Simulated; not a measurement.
# BeO, revPBE: a self-consistent calculation at fixed positions

Program: an electronic-structure code (development build), plane waves with its own PAW datasets. The cell is a known structure type with other elements put in, at an estimated volume. It was generated, and needn't be a real material.

## Input

Lengths are in Å, energies in eV and positions fractional. Keys for the starting density, mixing and convergence are left out.

```yaml
crystal:
  lattice:
    - [0.0, 1.943885, 1.943885]
    - [1.943885, 0.0, 1.943885]
    - [1.943885, 1.943885, 0.0]
  atoms:
    - { symbol: Be, position: [0.5, 0.5, 0.5] }
    - { symbol: O, position: [0.0, 0.0, 0.0] }
kpoints:
  mp_grid: { grid: [8, 8, 8], shift: [0.0, 0.0, 0.0] }
magnetization:
  spin_polarized: false
scf:
  occupations: { method: fermi_dirac, width: 0.0902 }
  lower_state_search: "off"
hamiltonian:
  pseudopotentials: { kind: paw }
  xc: revpbe
basis:
  ecutwfc: 420
```

## Result

- Free energy: -663.8409 eV per cell, -331.9204 eV per atom (its zero depends on the PAW datasets)
- Energy extrapolated to zero smearing: -663.8409 eV per cell
- Valence electrons: 8
- k-points at the start of the run: 29
- Spin: not polarised

Electrons near each atom are the smooth valence density's integral over a sphere (radii in Å: Be 1.31, O 0.95). The spheres may overlap, only waves up to 11 Å⁻¹ are summed, and the values aren't ionic charges.

| Atom | Electrons |
|---|---|
| Be 1 | 2.39 |
| O 2 | 5.76 |

Long-wave Fourier components of the smooth valence density, as the integral over the cell of the density times exp(-iG·r), in electrons:

| h k l | d, Å | Re | Im |
|---|---|---|---|
| 0 0 1 | 2.245 | 3.40 | 0.00 |
| 0 1 0 | 2.245 | 3.40 | 0.00 |
| 1 0 0 | 2.245 | 3.40 | 0.00 |
| 1 1 1 | 2.245 | 3.40 | 0.00 |
| 0 1 1 | 1.944 | 2.92 | 0.00 |
| 1 0 1 | 1.944 | 2.92 | 0.00 |
| 1 1 0 | 1.944 | 2.92 | 0.00 |
| 0 1 -1 | 1.375 | 1.37 | 0.00 |
| 1 0 -1 | 1.375 | 1.37 | 0.00 |
| 1 1 2 | 1.375 | 1.37 | 0.00 |
| 1 2 1 | 1.375 | 1.37 | 0.00 |
| 1 -1 0 | 1.375 | 1.37 | 0.00 |
| 2 1 1 | 1.375 | 1.37 | 0.00 |
| 0 1 2 | 1.172 | 0.92 | 0.00 |

This state isn't known to be the ground state.
